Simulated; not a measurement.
# As4Pa2, r2SCAN: a self-consistent calculation at fixed positions

Program: an electronic-structure code (development build), plane waves with its own PAW datasets. The cell is strained, with displaced atoms. It was generated, and needn't be a real material.

## Input

Lengths are in Å, energies in eV and positions fractional. Keys for the starting density, mixing and convergence are left out.

```yaml
crystal:
  lattice:
    - [4.058908, -0.018865, 0.00107]
    - [-0.018865, 4.055471, -0.008917]
    - [0.002192, -0.018264, 8.210966]
  atoms:
    - { symbol: As, position: [0.059177, 0.49897, 0.33648] }
    - { symbol: As, position: [0.555759, 0.0237, 0.678421] }
    - { symbol: As, position: [0.954907, 0.030614, 0.987853] }
    - { symbol: As, position: [0.467005, 0.561029, 0.997922] }
    - { symbol: Pa, position: [0.00814, 0.430182, 0.735488] }
    - { symbol: Pa, position: [0.488432, 0.041231, 0.260663] }
kpoints:
  mp_grid: { grid: [5, 5, 3], shift: [0.5, 0.0, 0.0] }
magnetization:
  spin_polarized: false
scf:
  occupations: { method: gaussian, width: 0.2012 }
  lower_state_search: "off"
hamiltonian:
  pseudopotentials: { kind: paw }
  xc: r2scan
basis:
  ecutwfc: 500
```

## Result

- Free energy: -46777.8276 eV per cell, -7796.3046 eV per atom (its zero depends on the PAW datasets)
- Energy extrapolated to zero smearing: -46777.7875 eV per cell
- Valence electrons: 86
- k-points at the start of the run: 38
- Spin: not polarised

Electrons near each atom are the smooth valence density's integral over a sphere (radii in Å: As 1.40, Pa 1.40). The spheres may overlap, only waves up to 11 Å⁻¹ are summed, and the values aren't ionic charges.

| Atom | Electrons |
|---|---|
| As 1 | 14.32 |
| As 2 | 14.42 |
| As 3 | 14.25 |
| As 4 | 14.19 |
| Pa 5 | 9.83 |
| Pa 6 | 9.69 |

Long-wave Fourier components of the smooth valence density, as its integral over the cell times exp(-iG·r), in electrons:

| h k l | d, Å | Re | Im |
|---|---|---|---|
| 0 0 1 | 8.211 | 13.0 | 1.88 |
| 0 0 2 | 4.106 | -3.69 | 2.98 |
| 1 0 0 | 4.059 | -0.27 | -0.27 |
| 0 1 0 | 4.055 | 0.91 | -4.68 |
| 0 1 -1 | 3.642 | -1.01 | -5.69 |
| 1 0 1 | 3.639 | -8.67 | -4.19 |
| 1 0 -1 | 3.638 | 6.24 | 6.82 |
| 0 1 1 | 3.630 | 4.36 | 12.0 |
| 0 1 -2 | 2.892 | -0.32 | 19.8 |
| 1 0 2 | 2.887 | 6.79 | 16.2 |
| 1 0 -2 | 2.886 | -4.36 | -14.6 |
| 1 -1 0 | 2.882 | -9.69 | 16.3 |
| 0 1 2 | 2.879 | -2.38 | -8.28 |
| 1 1 0 | 2.856 | -6.28 | 6.51 |

This state isn't known to be the ground state.
